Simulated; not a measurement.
# Cu4Tm4B4, a composed functional: a self-consistent calculation at fixed positions

Program: an electronic-structure code (development build), plane waves with its own PAW datasets. The cell is a known structure type with other elements put in, at an estimated volume. It was generated, and needn't be a real material.

## Input

Lengths are in Å, energies in eV and positions fractional. Keys for the starting density, mixing and convergence are left out.

```yaml
crystal:
  lattice:
    - [6.34224784, 0.0, 0.0]
    - [0.0, 3.95347801, 0.0]
    - [0.0, 0.0, 6.63277067]
  atoms:
    - { symbol: Cu, position: [0.34547, 0.25, 0.43771] }
    - { symbol: Cu, position: [0.15453, 0.75, 0.93771] }
    - { symbol: Cu, position: [0.84547, 0.25, 0.06229] }
    - { symbol: Cu, position: [0.65453, 0.75, 0.56229] }
    - { symbol: Tm, position: [0.00745, 0.25, 0.6919] }
    - { symbol: Tm, position: [0.49255, 0.75, 0.1919] }
    - { symbol: Tm, position: [0.50745, 0.25, 0.8081] }
    - { symbol: Tm, position: [0.99255, 0.75, 0.3081] }
    - { symbol: B, position: [0.20722, 0.25, 0.10653] }
    - { symbol: B, position: [0.29278, 0.75, 0.60653] }
    - { symbol: B, position: [0.70722, 0.25, 0.39347] }
    - { symbol: B, position: [0.79278, 0.75, 0.89347] }
kpoints:
  mp_grid: { grid: [3, 5, 3], shift: [0.0, 0.0, 0.5] }
magnetization:
  spin_polarized: false
scf:
  occupations: { method: methfessel_paxton, width: 0.0383 }
  lower_state_search: "off"
hamiltonian:
  pseudopotentials: { kind: paw }
  xc: { exchange: slater, correlation: lyp }
basis:
  ecutwfc: 420
```

## Result

- Free energy: -77046.3281 eV per cell, -6420.5273 eV per atom (its zero depends on the PAW datasets)
- Energy extrapolated to zero smearing: -77046.3284 eV per cell
- Valence electrons: 180
- k-points at the start of the run: 12
- Spin: not polarised

Electrons near each atom are the smooth valence density's integral over a sphere (radii in Å: Cu 1.40, Tm 1.40, B 1.15). The spheres may overlap, only waves up to 11 Å⁻¹ are summed, and the values aren't ionic charges.

| Atom | Electrons |
|---|---|
| Cu 1 | 18.89 |
| Cu 2 | 18.89 |
| Cu 3 | 18.89 |
| Cu 4 | 18.89 |
| Tm 5 | 21.15 |
| Tm 6 | 21.15 |
| Tm 7 | 21.15 |
| Tm 8 | 21.15 |
| B 9 | 2.60 |
| B 10 | 2.60 |
| B 11 | 2.60 |
| B 12 | 2.60 |

Long-wave Fourier components of the smooth valence density, as its integral over the cell times exp(-iG·r), in electrons:

| h k l | d, Å | Re | Im |
|---|---|---|---|
| 1 0 1 | 4.584 | 9.59 | 0.00 |
| 1 0 -1 | 4.584 | 9.59 | 0.00 |
| 0 1 1 | 3.396 | 35.5 | 0.00 |
| 0 1 -1 | 3.396 | -35.5 | 0.00 |
| 0 0 2 | 3.316 | -5.23 | 0.00 |
| 2 0 0 | 3.171 | 38.0 | 0.00 |
| 1 1 1 | 2.994 | 41.3 | 0.00 |
| 1 1 -1 | 2.994 | 41.3 | 0.00 |
| 1 -1 1 | 2.994 | -41.3 | 0.00 |
| 1 -1 -1 | 2.994 | -41.3 | 0.00 |
| 1 0 2 | 2.939 | 26.5 | 0.00 |
| 1 0 -2 | 2.939 | -26.5 | 0.00 |
| 2 0 1 | 2.861 | 24.0 | 0.00 |
| 2 0 -1 | 2.861 | -24.0 | 0.00 |

This state isn't known to be the ground state.
